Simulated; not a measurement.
# SnBaAg2Se4, r2SCAN: a self-consistent calculation at fixed positions

Program: an electronic-structure code (development build), plane waves with its own PAW datasets. The cell is a known structure type with other elements put in, at an estimated volume. It was generated, and needn't be a real material.

## Input

Lengths are in Å, energies in eV and positions fractional. Keys for the starting density, mixing and convergence are left out.

```yaml
crystal:
  lattice:
    - [-3.594771, 3.699182, 4.203407]
    - [3.594771, -3.699182, 4.203407]
    - [3.594771, 3.699182, -4.203407]
  atoms:
    - { symbol: Sn, position: [0.5, 0.5, 0.0] }
    - { symbol: Ba, position: [0.0, 0.0, 0.0] }
    - { symbol: Ag, position: [0.7092, 0.2092, 0.5] }
    - { symbol: Ag, position: [0.2908, 0.7908, 0.5] }
    - { symbol: Se, position: [0.85125, 0.85325, 0.384] }
    - { symbol: Se, position: [0.46925, 0.46725, 0.616] }
    - { symbol: Se, position: [0.14875, 0.53275, 0.002] }
    - { symbol: Se, position: [0.53075, 0.14675, 0.998] }
kpoints:
  mp_grid: { grid: [3, 4, 4], shift: [0.0, 0.0, 0.5] }
magnetization:
  spin_polarized: false
scf:
  occupations: { method: fermi_dirac }
  lower_state_search: "off"
hamiltonian:
  pseudopotentials: { kind: paw }
  xc: r2scan
basis:
  ecutwfc: 500
```

## Result

- Free energy: -49129.9348 eV per cell, -6141.2419 eV per atom (its zero depends on the PAW datasets)
- Energy extrapolated to zero smearing: -49129.9347 eV per cell
- Valence electrons: 126
- k-points at the start of the run: 24
- Spin: not polarised

Electrons near each atom are the smooth valence density's integral over a sphere (radii in Å: Sn 1.40, Ba 1.40, Ag 1.40, Se 1.40). The spheres may overlap, only waves up to 11 Å⁻¹ are summed, and the values aren't ionic charges.

| Atom | Electrons |
|---|---|
| Sn 1 | 12.59 |
| Ba 2 | 7.28 |
| Ag 3 | 17.96 |
| Ag 4 | 17.96 |
| Se 5 | 15.17 |
| Se 6 | 15.17 |
| Se 7 | 15.17 |
| Se 8 | 15.17 |

Long-wave Fourier components of the smooth valence density, as its integral over the cell times exp(-iG·r), in electrons:

| h k l | d, Å | Re | Im |
|---|---|---|---|
| 0 1 -1 | 5.554 | -24.1 | 0.00 |
| 1 0 0 | 5.554 | -24.1 | 0.00 |
| 1 0 -1 | 5.464 | -6.80 | 0.00 |
| 0 1 0 | 5.464 | -6.80 | 0.00 |
| 0 0 1 | 5.156 | -7.98 | 0.00 |
| 1 -1 0 | 5.156 | -7.98 | 0.00 |
| 1 1 -1 | 4.203 | -33.2 | 0.00 |
| 1 -1 1 | 3.699 | 6.53 | 0.00 |
| 1 -1 -1 | 3.595 | 5.45 | 0.00 |
| 1 1 0 | 3.258 | 33.3 | 36.3 |
| 1 1 -2 | 3.258 | 33.3 | 36.3 |
| 2 0 -1 | 3.258 | 33.3 | -36.3 |
| 0 2 -1 | 3.258 | 33.3 | -36.3 |
| 0 1 -2 | 3.063 | 7.95 | -23.8 |

This state isn't known to be the ground state.
